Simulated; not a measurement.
# F6Rh2, a composed functional +U: a self-consistent calculation at fixed positions

Program: an electronic-structure code (development build), plane waves with its own PAW datasets. The cell is a slab in vacuum. It was generated, and needn't be a real material.

## Input

Lengths are in Å, energies in eV and positions fractional. Keys for the starting density, mixing and convergence are left out.

```yaml
crystal:
  lattice:
    - [4.766967, 0.0, 0.0]
    - [0.025861, 5.232131, 0.0]
    - [0.0, 0.0, 19.38701863]
  atoms:
    - { symbol: F, position: [0.17773, 0.686364, 0.44778059] }
    - { symbol: F, position: [0.177316, 0.407702, 0.55569752] }
    - { symbol: F, position: [0.708191, 0.516397, 0.49657945] }
    - { symbol: F, position: [0.01586, 0.202185, 0.43843771] }
    - { symbol: F, position: [0.461858, 0.042419, 0.49706496] }
    - { symbol: F, position: [0.976738, 0.880197, 0.56156229] }
    - { symbol: Rh, position: [0.341551, 0.720539, 0.53475765], spin: 1.0 }
    - { symbol: Rh, position: [0.80768, 0.184489, 0.52446874], spin: 1.0 }
kpoints:
  mp_grid: { grid: [4, 4, 1], shift: [0.0, 0.5, 0.0] }
magnetization:
  spin_polarized: true
scf:
  occupations: { method: gaussian, width: 0.0229 }
hamiltonian:
  pseudopotentials: { kind: paw }
  xc: { exchange: slater, correlation: lyp }
  hubbard: { projectors: atomic, sites: [{ species: Rh, l: d, u_eff: 3.36 }] }
efield:
  axis: 3
  dipole_correction: true
basis:
  ecutwfc: 420
```

## Result

- Free energy: -17150.3979 eV per cell, -2143.7997 eV per atom (its zero depends on the PAW datasets)
- Energy extrapolated to zero smearing: -17150.3979 eV per cell
- Valence electrons: 76
- k-points at the start of the run: 8
- Spin: collinear, with every site's spin moment under 0.01 μB

Electrons near each atom are the smooth valence density's integral over a sphere (radii in Å: F 0.96, Rh 1.40). The spheres may overlap, only waves up to 11 Å⁻¹ are summed, and the values aren't ionic charges.

| Atom | Electrons |
|---|---|
| F 1 | 6.58 |
| F 2 | 6.70 |
| F 3 | 6.65 |
| F 4 | 6.53 |
| F 5 | 6.71 |
| F 6 | 6.70 |
| Rh 7 | 16.69 |
| Rh 8 | 16.68 |

Long-wave Fourier components of the smooth valence density, as the integral over the cell of the density times exp(-iG·r), in electrons:

| h k l | d, Å | Re | Im |
|---|---|---|---|
| 0 0 1 | 19.387 | -72.8 | 5.90 |
| 0 0 2 | 9.694 | 63.9 | -11.1 |
| 0 0 3 | 6.462 | -50.8 | 15.1 |
| 0 1 0 | 5.232 | 1.48 | 0.54 |
| 0 1 1 | 5.051 | -3.29 | -0.08 |
| 0 1 -1 | 5.051 | 0.43 | -0.70 |
| 0 0 4 | 4.847 | 35.7 | -17.5 |
| 1 0 0 | 4.767 | 7.97 | -5.25 |
| 1 0 1 | 4.629 | -6.58 | 3.90 |
| 1 0 -1 | 4.629 | -6.97 | 5.03 |
| 0 1 2 | 4.604 | 4.60 | -0.63 |
| 0 1 -2 | 4.604 | -2.02 | 0.56 |
| 1 0 2 | 4.278 | 3.12 | -1.18 |
| 1 0 -2 | 4.278 | 3.78 | -3.37 |

This state isn't known to be the ground state.
